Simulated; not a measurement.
# PbTl3Pd, LDA with spin-orbit coupling: a self-consistent calculation at fixed positions

Program: an electronic-structure code (development build), plane waves with its own PAW datasets. The cell is a known structure type with other elements put in, at an estimated volume. It was generated, and needn't be a real material.

## Input

Lengths are in Å, energies in eV and positions fractional. Keys for the starting density, mixing and convergence are left out.

```yaml
crystal:
  lattice:
    - [5.31435636, 0.0, 0.0]
    - [0.0, 5.31435636, 0.0]
    - [0.0, 0.0, 5.31435636]
  atoms:
    - { symbol: Pb, position: [0.5, 0.5, 0.5] }
    - { symbol: Tl, position: [0.5, 0.0, 0.0] }
    - { symbol: Tl, position: [0.0, 0.5, 0.0] }
    - { symbol: Tl, position: [0.0, 0.0, 0.5] }
    - { symbol: Pd, position: [0.0, 0.0, 0.0], spin: 1, spin_axis: [0.0, 0.0, 1.0] }
kpoints:
  mp_grid: { grid: [4, 4, 4], shift: [0.0, 0.0, 0.0] }
magnetization:
  noncollinear: true
  spin_orbit: true
scf:
  occupations: { method: fermi_dirac }
hamiltonian:
  pseudopotentials: { kind: paw_fr }
  xc: lda
basis:
  ecutwfc: 420
```

## Result

- Free energy: -52027.6010 eV per cell, -10405.5202 eV per atom (its zero depends on the PAW datasets)
- Energy extrapolated to zero smearing: -52027.5484 eV per cell
- Valence electrons: 71
- k-points at the start of the run: 18
- Spin: spinor wavefunctions, with every site's spin moment under 0.01 μB

Electrons near each atom are the smooth valence density's integral over a sphere (radii in Å: Pb 1.40, Tl 1.40, Pd 1.40). The spheres may overlap, only waves up to 11 Å⁻¹ are summed, and the values aren't ionic charges.

| Atom | Electrons |
|---|---|
| Pb 1 | 11.94 |
| Tl 2 | 11.32 |
| Tl 3 | 11.32 |
| Tl 4 | 11.32 |
| Pd 5 | 17.46 |

Long-wave Fourier components of the smooth valence density, as its integral over the cell times exp(-iG·r), in electrons:

| h k l | d, Å | Re | Im |
|---|---|---|---|
| 0 0 1 | 5.314 | 14.8 | 0.00 |
| 0 1 0 | 5.314 | 14.8 | 0.00 |
| 1 0 0 | 5.314 | 14.8 | 0.00 |
| 0 1 1 | 3.758 | 14.2 | 0.00 |
| 0 1 -1 | 3.758 | 14.2 | 0.00 |
| 1 0 1 | 3.758 | 14.2 | 0.00 |
| 1 0 -1 | 3.758 | 14.2 | 0.00 |
| 1 1 0 | 3.758 | 14.2 | 0.00 |
| 1 -1 0 | 3.758 | 14.2 | 0.00 |
| 1 1 1 | 3.068 | -17.0 | 0.00 |
| 1 1 -1 | 3.068 | -17.0 | 0.00 |
| 1 -1 1 | 3.068 | -17.0 | 0.00 |
| 1 -1 -1 | 3.068 | -17.0 | 0.00 |
| 0 0 2 | 2.657 | 34.8 | 0.00 |

This state isn't known to be the ground state.
